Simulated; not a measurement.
# Mn2C2O6, r2SCAN +U: a self-consistent calculation at fixed positions

Program: an electronic-structure code (development build), plane waves with its own PAW datasets. The cell is a known structure type with other elements put in, then strained and with its atoms displaced. It was generated, and needn't be a real material.

## Input

Lengths are in Å, energies in eV and positions fractional. Keys for the starting density, mixing and convergence are left out.

```yaml
crystal:
  lattice:
    - [4.596702, 0.022634, 0.049642]
    - [-2.278749, 4.020814, -0.089945]
    - [-2.238382, 1.251782, 4.930152]
  atoms:
    - { symbol: Mn, position: [0.019748, 0.036262, 0.002234], spin: -4.5 }
    - { symbol: Mn, position: [0.539397, 0.536545, 0.49125], spin: 4.5 }
    - { symbol: C, position: [0.230931, 0.73859, 0.748503] }
    - { symbol: C, position: [0.738852, 0.257927, 0.215258] }
    - { symbol: O, position: [0.506429, 0.748826, 0.750615] }
    - { symbol: O, position: [0.224703, 0.017152, 0.744506] }
    - { symbol: O, position: [0.014279, 0.4799, 0.767024] }
    - { symbol: O, position: [0.531835, 0.258354, 0.261306] }
    - { symbol: O, position: [0.751858, 0.946248, 0.29371] }
    - { symbol: O, position: [0.019923, 0.546826, 0.270857] }
kpoints:
  mp_grid: { grid: [5, 5, 4], shift: [0.0, 0.5, 0.0] }
magnetization:
  spin_polarized: true
scf:
  occupations: { method: fermi_dirac }
hamiltonian:
  pseudopotentials: { kind: paw }
  xc: r2scan
  hubbard:
    projectors: all-electron-ortho-atomic
    sites:
      - { species: Mn, l: d, u_eff: 5.57 }
      - { species: O, l: p, u_eff: 0.0 }
    v: [{ species: [Mn, O], l: [d, p], v: 1.08, r_cut: 2.15 }]
basis:
  ecutwfc: 500
```

## Result

- Free energy: -11717.3647 eV per cell, -1171.7365 eV per atom (its zero depends on the PAW datasets)
- Energy extrapolated to zero smearing: -11717.3647 eV per cell
- Valence electrons: 74
- k-points at the start of the run: 51
- Spin: collinear
- Total spin moment of the cell: about 0.0 μB

Electrons near each atom are the smooth valence density's integral over a sphere (radii in Å: Mn 1.40, C 1.06, O 0.95). The spheres may overlap, only waves up to 11 Å⁻¹ are summed, and the values aren't ionic charges. The spin moments are the program's own, from other spheres that don't overlap.

| Atom | Electrons | Spin moment, μB |
|---|---|---|
| Mn 1 | 14.28 | -4.10 |
| Mn 2 | 14.57 | 3.82 |
| C 3 | 6.95 | 0.00 |
| C 4 | 6.47 | 0.01 |
| O 5 | 6.14 | 0.00 |
| O 6 | 6.04 | -0.01 |
| O 7 | 6.36 | 0.00 |
| O 8 | 6.42 | 0.00 |
| O 9 | 6.03 | 0.00 |
| O 10 | 5.93 | 0.01 |

Long-wave Fourier components of the smooth valence density, as its integral over the cell times exp(-iG·r), in electrons:

| h k l | d, Å | Re | Im |
|---|---|---|---|
| 0 0 1 | 4.974 | -1.55 | -0.56 |
| 0 1 0 | 3.923 | -0.62 | 2.10 |
| 1 0 0 | 3.876 | 1.31 | 1.60 |
| 1 -1 -1 | 3.808 | 1.76 | 0.93 |
| 1 -1 0 | 3.560 | 10.6 | 0.78 |
| 1 0 -1 | 3.528 | 7.20 | -6.27 |
| 0 1 1 | 3.499 | 10.3 | -4.96 |
| 0 1 -1 | 2.783 | 26.5 | -5.85 |
| 1 0 1 | 2.735 | 31.7 | -2.95 |
| 1 -1 -2 | 2.674 | 30.3 | 1.31 |
| 0 0 2 | 2.487 | -7.61 | 4.26 |
| 1 -1 1 | 2.428 | -2.70 | 0.42 |
| 1 0 -2 | 2.391 | 1.53 | 1.52 |
| 0 1 2 | 2.362 | -0.34 | -2.72 |

This state isn't known to be the ground state.
